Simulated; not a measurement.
# Fe2Sb4, HSE06: a self-consistent calculation at fixed positions

Program: an electronic-structure code (development build), plane waves with its own PAW datasets. The cell is strained, with displaced atoms. It was generated, and needn't be a real material.

## Input

Lengths are in Å, energies in eV and positions fractional. Keys for the starting density, mixing and convergence are left out.

```yaml
crystal:
  lattice:
    - [5.672565, -0.01802, 0.022892]
    - [-0.020197, 6.468262, 0.004202]
    - [0.012548, 0.002055, 3.097598]
  atoms:
    - { symbol: Fe, position: [0.98666, 0.962574, 0.061976] }
    - { symbol: Fe, position: [0.4856, 0.497337, 0.474092] }
    - { symbol: Sb, position: [0.151222, 0.368666, 0.032239] }
    - { symbol: Sb, position: [0.784079, 0.654877, 0.02357] }
    - { symbol: Sb, position: [0.692101, 0.13125, 0.531124] }
    - { symbol: Sb, position: [0.252129, 0.879942, 0.487765] }
kpoints:
  mp_grid: { grid: [2, 2, 4], shift: [0, 0, 0] }
magnetization:
  spin_polarized: false
scf:
  occupations: { method: fermi_dirac, width: 0.0619 }
hamiltonian:
  pseudopotentials: { kind: paw }
  xc: hse06
basis:
  ecutwfc: 420
```

## Result

The hybrid ran on the mesh above. Its free energy and density were then corrected to a 3×3×6 mesh, by adding the change that a PBE run showed between the two meshes.

- Free energy: -34908.9708 eV per cell, -5818.1618 eV per atom (its zero depends on the PAW datasets)
- Valence electrons: 92
- k-points at the start of the run: 12
- Spin: not polarised

Electrons near each atom are the smooth valence density's integral over a sphere (radii in Å: Fe 1.40, Sb 1.40). The spheres may overlap, only waves up to 11 Å⁻¹ are summed, and the values aren't ionic charges.

| Atom | Electrons |
|---|---|
| Fe 1 | 16.86 |
| Fe 2 | 15.95 |
| Sb 3 | 13.22 |
| Sb 4 | 13.41 |
| Sb 5 | 13.21 |
| Sb 6 | 13.56 |

Long-wave Fourier components of the smooth valence density, as its integral over the cell times exp(-iG·r), in electrons:

| h k l | d, Å | Re | Im |
|---|---|---|---|
| 0 1 0 | 6.468 | 1.76 | 3.78 |
| 1 0 0 | 5.672 | 5.36 | 1.11 |
| 1 -1 0 | 4.278 | 18.6 | -2.13 |
| 1 1 0 | 4.251 | 17.3 | 4.61 |
| 0 2 0 | 3.234 | 18.3 | 6.55 |
| 0 0 1 | 3.098 | -0.71 | -8.57 |
| 2 0 0 | 2.836 | -3.21 | -6.03 |
| 1 -2 0 | 2.817 | -32.1 | -14.5 |
| 1 2 0 | 2.802 | 28.1 | 7.01 |
| 0 1 1 | 2.795 | 1.43 | 3.87 |
| 0 1 -1 | 2.792 | -3.34 | 3.57 |
| 1 0 1 | 2.728 | 28.1 | -0.35 |
| 1 0 -1 | 2.709 | 32.1 | 7.98 |
| 2 -1 0 | 2.603 | 8.33 | 2.44 |

This state isn't known to be the ground state.
